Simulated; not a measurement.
# SC2H6, a composed functional: a self-consistent calculation at fixed positions

Program: an electronic-structure code (development build), plane waves with its own PAW datasets. The system is an isolated atom, molecule or cluster in a periodic box.

## Input

Lengths are in Å, energies in eV and positions fractional. Keys for the starting density, mixing and convergence are left out.

```yaml
crystal:
  lattice:
    - [12.675832, 0.0, 0.0]
    - [0.0, 12.907492, 0.0]
    - [0.0, 0.0, 12.468898]
  atoms:
    - { symbol: S, position: [0.504722917, 0.614311992, 0.594521114] }
    - { symbol: C, position: [0.475424205, 0.538891321, 0.468014755] }
    - { symbol: C, position: [0.498255058, 0.418864311, 0.479048191] }
    - { symbol: H, position: [0.607263257, 0.561963465, 0.600745395] }
    - { symbol: H, position: [0.392736743, 0.557309449, 0.455233346] }
    - { symbol: H, position: [0.510648083, 0.582021916, 0.399254605] }
    - { symbol: H, position: [0.454384727, 0.385688008, 0.551516074] }
    - { symbol: H, position: [0.572947695, 0.413143512, 0.477624434] }
    - { symbol: H, position: [0.460832506, 0.394275433, 0.407841396] }
kpoints:
  mp_grid: { grid: [1, 1, 1], shift: [0.0, 0.0, 0.0] }
magnetization:
  spin_polarized: false
scf:
  occupations: { method: gaussian, width: 0.0212 }
  lower_state_search: "off"
hamiltonian:
  pseudopotentials: { kind: paw }
  xc: { exchange: { slater: 0.38, rpw86: 0.62 }, correlation: lyp }
basis:
  ecutwfc: 420
```

## Result

- Free energy: -1483.4803 eV per cell, -164.8311 eV per atom (its zero depends on the PAW datasets)
- Energy extrapolated to zero smearing: -1483.4803 eV per cell
- Valence electrons: 20
- k-points at the start of the run: 1
- Spin: not polarised

Electrons near each atom are the smooth valence density's integral over a sphere (radii in Å: S 1.32, C 1.06, H 0.66). The spheres may overlap, only waves up to 11 Å⁻¹ are summed, and the values aren't ionic charges.

| Atom | Electrons |
|---|---|
| S 1 | 5.42 |
| C 2 | 4.36 |
| C 3 | 4.68 |
| H 4 | 0.66 |
| H 5 | 0.88 |
| H 6 | 0.84 |
| H 7 | 0.80 |
| H 8 | 1.07 |
| H 9 | 0.92 |

Long-wave Fourier components of the smooth valence density, as its integral over the cell times exp(-iG·r), in electrons:

| h k l | d, Å | Re | Im |
|---|---|---|---|
| 0 1 0 | 12.908 | -16.4 | 2.34 |
| 1 0 0 | 12.676 | -18.7 | -0.49 |
| 0 0 1 | 12.469 | -17.5 | 1.39 |
| 1 1 0 | 9.044 | 15.2 | -1.63 |
| 1 -1 0 | 9.044 | 15.5 | 2.61 |
| 0 1 1 | 8.968 | 12.3 | -2.22 |
| 0 1 -1 | 8.968 | 16.6 | -0.82 |
| 1 0 1 | 8.889 | 15.8 | -0.72 |
| 1 0 -1 | 8.889 | 17.0 | 1.78 |
| 1 1 1 | 7.321 | -10.9 | 1.20 |
| 1 1 -1 | 7.321 | -16.0 | 0.48 |
| 1 -1 1 | 7.321 | -15.1 | -1.03 |
| 1 -1 -1 | 7.321 | -12.1 | -2.73 |
| 0 2 0 | 6.454 | 8.11 | -3.01 |

This state isn't known to be the ground state.
